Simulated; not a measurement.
# Eu2V8K2P2, PBE: a self-consistent calculation at fixed positions

Program: an electronic-structure code (development build), plane waves with its own PAW datasets. The cell is a known structure type with other elements put in, then strained and with its atoms displaced. It was generated, and needn't be a real material.

## Input

Lengths are in Å, energies in eV and positions fractional. Keys for the starting density, mixing and convergence are left out.

```yaml
crystal:
  lattice:
    - [6.301134, -0.016725, 0.032592]
    - [-0.016982, 6.326976, 0.053757]
    - [-2.486183, 0.073335, 7.757322]
  atoms:
    - { symbol: Eu, position: [0.727687, 0.247371, 0.547616] }
    - { symbol: Eu, position: [0.271556, 0.74827, 0.458717] }
    - { symbol: V, position: [0.093873, 0.245514, 0.845716] }
    - { symbol: V, position: [0.894701, 0.748175, 0.157004] }
    - { symbol: V, position: [0.131914, 0.246126, 0.446354] }
    - { symbol: V, position: [0.872456, 0.753974, 0.551101] }
    - { symbol: V, position: [0.498981, 0.002735, 0.25712] }
    - { symbol: V, position: [0.499084, 0.495648, 0.743263] }
    - { symbol: V, position: [0.499267, 0.994544, 0.743315] }
    - { symbol: V, position: [0.493848, 0.49375, 0.254875] }
    - { symbol: K, position: [0.764474, 0.247404, 0.069806] }
    - { symbol: K, position: [0.228203, 0.751336, 0.933986] }
    - { symbol: P, position: [0.303368, 0.249332, 0.694704] }
    - { symbol: P, position: [0.701547, 0.743913, 0.307315] }
kpoints:
  mp_grid: { grid: [3, 3, 3], shift: [0.5, 0.5, 0.0] }
magnetization:
  spin_polarized: false
scf:
  occupations: { method: fermi_dirac }
  lower_state_search: "off"
hamiltonian:
  pseudopotentials: { kind: paw }
  xc: pbe
basis:
  ecutwfc: 420
```

## Result

- Free energy: -45384.7127 eV per cell, -3241.7652 eV per atom (its zero depends on the PAW datasets)
- Energy extrapolated to zero smearing: -45383.7196 eV per cell
- Valence electrons: 166
- k-points at the start of the run: 14
- Spin: not polarised

Electrons near each atom are the smooth valence density's integral over a sphere (radii in Å: Eu 1.40, V 1.40, K 1.40, P 1.39). The spheres may overlap, only waves up to 11 Å⁻¹ are summed, and the values aren't ionic charges.

| Atom | Electrons |
|---|---|
| Eu 1 | 15.00 |
| Eu 2 | 15.00 |
| V 3 | 12.12 |
| V 4 | 12.24 |
| V 5 | 12.22 |
| V 6 | 12.28 |
| V 7 | 12.25 |
| V 8 | 12.39 |
| V 9 | 12.33 |
| V 10 | 12.28 |
| K 11 | 7.99 |
| K 12 | 7.98 |
| P 13 | 6.59 |
| P 14 | 6.61 |

Long-wave Fourier components of the smooth valence density, as its integral over the cell times exp(-iG·r), in electrons:

| h k l | d, Å | Re | Im |
|---|---|---|---|
| 0 0 1 | 7.769 | -29.2 | 0.14 |
| 0 1 0 | 6.326 | 0.91 | -0.57 |
| 1 0 0 | 6.010 | -16.4 | -0.12 |
| 1 0 -1 | 5.644 | -6.98 | 0.35 |
| 0 1 1 | 4.947 | 18.2 | 0.26 |
| 0 1 -1 | 4.865 | -18.9 | -0.87 |
| 1 1 0 | 4.358 | 5.23 | 1.15 |
| 1 -1 0 | 4.357 | -4.16 | -0.38 |
| 1 -1 -1 | 4.238 | 8.59 | 0.86 |
| 1 1 -1 | 4.186 | -9.14 | -2.07 |
| 1 0 1 | 4.185 | 11.7 | 0.62 |
| 0 0 2 | 3.885 | -7.42 | -0.73 |
| 1 0 -2 | 3.828 | 5.80 | -1.60 |
| 1 1 1 | 3.505 | 4.05 | 0.49 |

This state isn't known to be the ground state.
